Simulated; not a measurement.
# Tl3Ca3As3, r2SCAN with spin-orbit coupling: a self-consistent calculation at fixed positions

Program: an electronic-structure code (development build), plane waves with its own PAW datasets. The cell is a known structure type with other elements put in, at an estimated volume. It was generated, and needn't be a real material.

## Input

Lengths are in Å, energies in eV and positions fractional. Keys for the starting density, mixing and convergence are left out.

```yaml
crystal:
  lattice:
    - [7.470259, 0.0, 0.0]
    - [-3.73513, 6.469437, 0.0]
    - [0.0, 0.0, 4.427819]
  atoms:
    - { symbol: Tl, position: [0.2492, 0.0, 0.0] }
    - { symbol: Tl, position: [0.7508, 0.7508, 0.0] }
    - { symbol: Tl, position: [0.0, 0.2492, 0.0] }
    - { symbol: Ca, position: [0.5854, 0.0, 0.5] }
    - { symbol: Ca, position: [0.4146, 0.4146, 0.5] }
    - { symbol: Ca, position: [0.0, 0.5854, 0.5] }
    - { symbol: As, position: [0.3333, 0.6667, 0.0] }
    - { symbol: As, position: [0.6667, 0.3333, 0.0] }
    - { symbol: As, position: [0.0, 0.0, 0.5] }
kpoints:
  mp_grid: { grid: [3, 3, 4], shift: [0.0, 0.0, 0.5] }
magnetization:
  noncollinear: true
  spin_orbit: true
scf:
  occupations: { method: fermi_dirac, width: 0.072 }
hamiltonian:
  pseudopotentials: { kind: paw_fr }
  xc: r2scan
basis:
  ecutwfc: 500
```

## Result

- Free energy: -54329.8814 eV per cell, -6036.6535 eV per atom (its zero depends on the PAW datasets)
- Energy extrapolated to zero smearing: -54329.8472 eV per cell
- Valence electrons: 114
- k-points at the start of the run: 8
- Spin: spinor wavefunctions, with every site's spin moment under 0.01 μB

Electrons near each atom are the smooth valence density's integral over a sphere (radii in Å: Tl 1.40, Ca 1.40, As 1.40). The spheres may overlap, only waves up to 11 Å⁻¹ are summed, and the values aren't ionic charges.

| Atom | Electrons |
|---|---|
| Tl 1 | 11.46 |
| Tl 2 | 11.46 |
| Tl 3 | 11.46 |
| Ca 4 | 8.41 |
| Ca 5 | 8.41 |
| Ca 6 | 8.41 |
| As 7 | 14.13 |
| As 8 | 14.13 |
| As 9 | 14.11 |

Long-wave Fourier components of the smooth valence density, as its integral over the cell times exp(-iG·r), in electrons:

| h k l | d, Å | Re | Im |
|---|---|---|---|
| 1 0 0 | 6.469 | 5.17 | 0.00 |
| 0 1 0 | 6.469 | 5.17 | 0.00 |
| 1 -1 0 | 6.469 | 5.16 | 0.00 |
| 0 0 1 | 4.428 | 19.3 | 0.00 |
| 1 1 0 | 3.735 | 17.9 | -4.43 |
| 2 -1 0 | 3.735 | 17.9 | 4.43 |
| 1 -2 0 | 3.735 | 17.9 | -4.43 |
| 0 1 1 | 3.654 | -9.67 | 0.00 |
| 0 1 -1 | 3.654 | -9.67 | 0.00 |
| 1 0 1 | 3.654 | -9.67 | 0.00 |
| 1 0 -1 | 3.654 | -9.67 | 0.00 |
| 1 -1 1 | 3.654 | -9.68 | 0.00 |
| 1 -1 -1 | 3.654 | -9.68 | 0.00 |
| 2 0 0 | 3.235 | 3.99 | 0.00 |

This state isn't known to be the ground state.
